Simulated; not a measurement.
# Si2Ni2Pr, PBE: a self-consistent calculation at fixed positions

Program: an electronic-structure code (development build), plane waves with its own PAW datasets. The cell matches entry 1526935 of the Crystallography Open Database, at 1.041 times its volume per atom.

## Input

Lengths are in Å, energies in eV and positions fractional. Keys for the starting density, mixing and convergence are left out.

```yaml
crystal:
  lattice:
    - [-2.05087646, 2.05087646, 4.87811633]
    - [2.05087646, -2.05087646, 4.87811633]
    - [2.05087646, 2.05087646, -4.87811633]
  atoms:
    - { symbol: Si, position: [0.3708, 0.3708, 0.0] }
    - { symbol: Si, position: [0.6292, 0.6292, 0.0] }
    - { symbol: Ni, position: [0.25, 0.75, 0.5] }
    - { symbol: Ni, position: [0.75, 0.25, 0.5] }
    - { symbol: Pr, position: [0.0, 0.0, 0.0] }
kpoints:
  mp_grid: { grid: [5, 5, 6], shift: [0.0, 0.0, 0.5] }
magnetization:
  spin_polarized: true
scf:
  occupations: { method: fermi_dirac }
hamiltonian:
  pseudopotentials: { kind: paw }
  xc: pbe
basis:
  ecutwfc: 420
```

## Result

- Free energy: -19889.6060 eV per cell, -3977.9212 eV per atom (its zero depends on the PAW datasets)
- Energy extrapolated to zero smearing: -19889.4761 eV per cell
- Valence electrons: 57
- k-points at the start of the run: 45
- Spin: collinear
- Total spin moment of the cell: about 2.0 μB

Electrons near each atom are the smooth valence density's integral over a sphere (radii in Å: Si 1.40, Ni 1.38, Pr 1.40). The spheres may overlap, only waves up to 11 Å⁻¹ are summed, and the values aren't ionic charges. The spin moments are the program's own, from other spheres that don't overlap.

| Atom | Electrons | Spin moment, μB |
|---|---|---|
| Si 1 | 3.59 | -0.01 |
| Si 2 | 3.59 | -0.01 |
| Ni 3 | 17.83 | -0.02 |
| Ni 4 | 17.83 | -0.02 |
| Pr 5 | 10.45 | 1.97 |

Long-wave Fourier components of the smooth valence density, as its integral over the cell times exp(-iG·r), in electrons:

| h k l | d, Å | Re | Im |
|---|---|---|---|
| 1 1 -1 | 4.878 | -23.2 | 0.00 |
| 0 1 0 | 3.781 | 4.90 | 0.00 |
| 0 1 -1 | 3.781 | 4.91 | 0.00 |
| 1 0 0 | 3.781 | 4.90 | 0.00 |
| 1 0 -1 | 3.781 | 4.91 | 0.00 |
| 0 0 1 | 2.900 | -19.6 | 0.00 |
| 1 -1 0 | 2.900 | -19.6 | 0.00 |
| 2 1 -2 | 2.548 | 5.16 | 0.00 |
| 1 2 -2 | 2.548 | 5.16 | 0.00 |
| 1 2 -1 | 2.548 | 5.16 | 0.00 |
| 2 1 -1 | 2.548 | 5.16 | 0.00 |
| 0 2 -1 | 2.493 | 28.6 | 0.00 |
| 1 1 0 | 2.493 | 28.6 | 0.00 |
| 1 1 -2 | 2.493 | 28.6 | 0.00 |

This state isn't known to be the ground state. An open f shell has many self-consistent states, and a run often ends in a higher one.
